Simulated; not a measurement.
# V2O2, LDA +U: a self-consistent calculation at fixed positions

Program: an electronic-structure code (development build), plane waves with its own PAW datasets. The cell is a known structure type with other elements put in, at an estimated volume. It was generated, and needn't be a real material.

## Input

Lengths are in Å, energies in eV and positions fractional. Keys for the starting density, mixing and convergence are left out.

```yaml
crystal:
  lattice:
    - [4.45494725, 2.22747362, 2.22747362]
    - [2.22747362, 4.45494725, 2.22747362]
    - [2.22747362, 2.22747362, 4.45494725]
  atoms:
    - { symbol: V, position: [0.0, 0.0, 0.0], spin: 3.0 }
    - { symbol: V, position: [0.5, 0.5, 0.5], spin: -3.0 }
    - { symbol: O, position: [0.25, 0.25, 0.25] }
    - { symbol: O, position: [0.75, 0.75, 0.75] }
kpoints:
  mp_grid: { grid: [7, 7, 7], shift: [0.5, 0.5, 0.5] }
magnetization:
  spin_polarized: true
scf:
  occupations: { method: fermi_dirac }
hamiltonian:
  pseudopotentials: { kind: paw }
  xc: lda
  hubbard:
    projectors: all-electron-ortho-atomic
    sites: [{ species: V, l: d, u_eff: 4.01 }]
basis:
  ecutwfc: 420
```

## Result

- Free energy: -6828.6589 eV per cell, -1707.1647 eV per atom (its zero depends on the PAW datasets)
- Energy extrapolated to zero smearing: -6828.6589 eV per cell
- Valence electrons: 38
- k-points at the start of the run: 44
- Spin: collinear
- Total spin moment of the cell: about 0.0 μB

Electrons near each atom are the smooth valence density's integral over a sphere (radii in Å: V 1.40, O 0.95). The spheres may overlap, only waves up to 11 Å⁻¹ are summed, and the values aren't ionic charges. The spin moments are the program's own, from other spheres that don't overlap.

| Atom | Electrons | Spin moment, μB |
|---|---|---|
| V 1 | 12.11 | 2.31 |
| V 2 | 12.11 | -2.31 |
| O 3 | 5.68 | 0.00 |
| O 4 | 5.68 | 0.00 |

Long-wave Fourier components of the smooth valence density, as its integral over the cell times exp(-iG·r), in electrons:

| h k l | d, Å | Re | Im |
|---|---|---|---|
| 0 1 1 | 2.572 | 6.92 | 0.00 |
| 1 0 1 | 2.572 | 6.92 | 0.00 |
| 1 1 0 | 2.572 | 6.92 | 0.00 |
| 2 2 2 | 2.572 | 6.94 | 0.00 |
| 1 2 1 | 2.228 | 19.9 | 0.00 |
| 1 1 2 | 2.228 | 19.9 | 0.00 |
| 2 1 1 | 2.228 | 19.9 | 0.00 |
| 1 0 -1 | 1.575 | 12.3 | 0.00 |
| 0 1 -1 | 1.575 | 12.3 | 0.00 |
| 1 -1 0 | 1.575 | 12.3 | 0.00 |
| 2 3 3 | 1.575 | 12.3 | 0.00 |
| 3 3 2 | 1.575 | 12.3 | 0.00 |
| 3 2 3 | 1.575 | 12.3 | 0.00 |
| 0 0 2 | 1.343 | 3.31 | 0.00 |

This state isn't known to be the ground state.
